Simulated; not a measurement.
# Ru, r2SCAN: a self-consistent calculation at fixed positions

Program: an electronic-structure code (development build), plane waves with its own PAW datasets. The system is an isolated atom, molecule or cluster in a periodic box.

## Input

Lengths are in Å, energies in eV and positions fractional. Keys for the starting density, mixing and convergence are left out.

```yaml
crystal:
  lattice:
    - [10.102908, 0.0, 0.0]
    - [0.0, 10.210878, 0.0]
    - [0.0, 0.0, 9.573906]
  atoms:
    - { symbol: Ru, position: [0.051744, 0.570925, 0.921781] }
kpoints:
  mp_grid: { grid: [1, 1, 1], shift: [0.0, 0.0, 0.0] }
magnetization:
  spin_polarized: false
scf:
  occupations: { method: fermi_dirac }
  lower_state_search: "off"
hamiltonian:
  pseudopotentials: { kind: paw }
  xc: r2scan
basis:
  ecutwfc: 500
```

## Result

- Free energy: -5881.6915 eV per cell, -5881.6915 eV per atom (its zero depends on the PAW datasets)
- Energy extrapolated to zero smearing: -5881.3812 eV per cell
- Valence electrons: 16
- k-points at the start of the run: 1
- Spin: not polarised

Electrons near each atom are the smooth valence density's integral over a sphere (radii in Å: Ru 1.40). The spheres may overlap, only waves up to 11 Å⁻¹ are summed, and the values aren't ionic charges.

| Atom | Electrons |
|---|---|
| Ru 1 | 14.65 |

Long-wave Fourier components of the smooth valence density, as its integral over the cell times exp(-iG·r), in electrons:

| h k l | d, Å | Re | Im |
|---|---|---|---|
| 0 1 0 | 10.211 | -13.7 | 6.56 |
| 1 0 0 | 10.103 | 14.4 | -4.86 |
| 0 0 1 | 9.574 | 13.3 | 7.13 |
| 1 1 0 | 7.182 | -10.4 | 10.1 |
| 1 -1 0 | 7.182 | -14.4 | -1.74 |
| 0 1 1 | 6.984 | -14.4 | -0.66 |
| 0 1 -1 | 6.984 | -8.54 | 11.6 |
| 1 0 1 | 6.949 | 14.2 | 2.38 |
| 1 0 -1 | 6.949 | 9.86 | -10.5 |
| 1 1 1 | 5.745 | -13.2 | 3.80 |
| 1 1 -1 | 5.745 | -4.18 | 13.1 |
| 1 -1 1 | 5.745 | -11.3 | -7.91 |
| 1 -1 -1 | 5.745 | -12.8 | 4.99 |
| 0 2 0 | 5.105 | 8.34 | -10.3 |

A later search on this cell and these settings reached a state 31 meV per atom lower, so the state above isn't the ground state.
